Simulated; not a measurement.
# Pt8Hg4Se11, r2SCAN: a self-consistent calculation at fixed positions

Program: an electronic-structure code (development build), plane waves with its own PAW datasets. The cell is a crystal's, with a point defect. It was generated, and needn't be a real material.

## Input

Lengths are in Å, energies in eV and positions fractional. Keys for the starting density, mixing and convergence are left out.

```yaml
crystal:
  lattice:
    - [7.278432, 0.000146, -0.000512]
    - [-0.000223, 7.275497, 5.245765]
    - [-0.000515, -7.275927, 5.246362]
  atoms:
    - { symbol: Pt, position: [0.003212, 0.006482, 0.014709] }
    - { symbol: Pt, position: [0.973778, 0.510241, 0.514378] }
    - { symbol: Pt, position: [0.485466, 0.999481, 0.002823] }
    - { symbol: Pt, position: [0.491183, 0.491819, 0.494316] }
    - { symbol: Pt, position: [0.995725, 0.726318, 0.244939] }
    - { symbol: Pt, position: [0.003915, 0.243629, 0.757409] }
    - { symbol: Pt, position: [0.492872, 0.746338, 0.246004] }
    - { symbol: Pt, position: [0.502444, 0.252615, 0.747331] }
    - { symbol: Hg, position: [0.320128, 0.998715, 0.327456] }
    - { symbol: Hg, position: [0.344747, 0.505086, 0.829621] }
    - { symbol: Hg, position: [0.659361, 0.500099, 0.15929] }
    - { symbol: Hg, position: [0.665648, 0.976084, 0.651565] }
    - { symbol: Se, position: [0.80279, 0.208323, 0.030989] }
    - { symbol: Se, position: [0.810013, 0.721438, 0.536499] }
    - { symbol: Se, position: [0.808469, 0.946899, 0.325345] }
    - { symbol: Se, position: [0.820555, 0.439307, 0.812397] }
    - { symbol: Se, position: [0.375161, 0.206116, 0.032659] }
    - { symbol: Se, position: [0.176462, 0.29671, 0.468827] }
    - { symbol: Se, position: [0.187309, 0.774227, 0.975675] }
    - { symbol: Se, position: [0.654642, 0.278143, 0.478813] }
    - { symbol: Se, position: [0.655433, 0.786624, 0.974791] }
    - { symbol: Se, position: [0.188578, 0.56244, 0.193929] }
    - { symbol: Se, position: [0.192382, 0.045125, 0.70322] }
kpoints:
  mp_grid: { grid: [3, 2, 2], shift: [0.5, 0.0, 0.0] }
magnetization:
  spin_polarized: false
scf:
  occupations: { method: fermi_dirac, width: 0.1134 }
  lower_state_search: "off"
hamiltonian:
  pseudopotentials: { kind: paw }
  xc: r2scan
basis:
  ecutwfc: 500
```

## Result

- Free energy: -215851.5768 eV per cell, -9384.8512 eV per atom (its zero depends on the PAW datasets)
- Energy extrapolated to zero smearing: -215851.2583 eV per cell
- Valence electrons: 400
- k-points at the start of the run: 8
- Spin: not polarised

Electrons near each atom are the smooth valence density's integral over a sphere (radii in Å: Pt 1.40, Hg 1.40, Se 1.40). The spheres may overlap, only waves up to 11 Å⁻¹ are summed, and the values aren't ionic charges.

| Atom | Electrons |
|---|---|
| Pt 1 | 16.94 |
| Pt 2 | 17.08 |
| Pt 3 | 17.65 |
| Pt 4 | 16.86 |
| Pt 5 | 17.49 |
| Pt 6 | 17.36 |
| Pt 7 | 16.97 |
| Pt 8 | 16.90 |
| Hg 9 | 18.58 |
| Hg 10 | 18.65 |
| Hg 11 | 18.65 |
| Hg 12 | 18.62 |
| Se 13 | 15.05 |
| Se 14 | 15.30 |
| Se 15 | 15.03 |
| Se 16 | 15.26 |
| Se 17 | 15.79 |
| Se 18 | 14.97 |
| Se 19 | 14.99 |
| Se 20 | 15.06 |
| Se 21 | 15.10 |
| Se 22 | 15.73 |
| Se 23 | 15.16 |

Long-wave Fourier components of the smooth valence density, as the integral over the cell of the density times exp(-iG·r), in electrons:

| h k l | d, Å | Re | Im |
|---|---|---|---|
| 0 0 1 | 8.511 | 15.6 | -3.61 |
| 0 1 0 | 8.510 | 2.22 | -10.1 |
| 1 0 0 | 7.278 | -19.2 | 13.5 |
| 0 1 -1 | 7.276 | -33.2 | 12.4 |
| 1 0 -1 | 5.532 | -6.03 | -17.5 |
| 1 -1 0 | 5.532 | 6.12 | -12.9 |
| 1 0 1 | 5.531 | -14.9 | -13.2 |
| 1 1 0 | 5.531 | -11.3 | 5.14 |
| 0 1 1 | 5.246 | 85.3 | 10.9 |
| 1 1 -1 | 5.146 | 30.3 | -4.94 |
| 1 -1 1 | 5.146 | -27.6 | 8.79 |
| 0 1 -2 | 4.403 | 5.12 | -10.6 |
| 0 2 -1 | 4.403 | -2.47 | -16.9 |
| 1 -1 -1 | 4.256 | -5.45 | 0.68 |

This state isn't known to be the ground state.
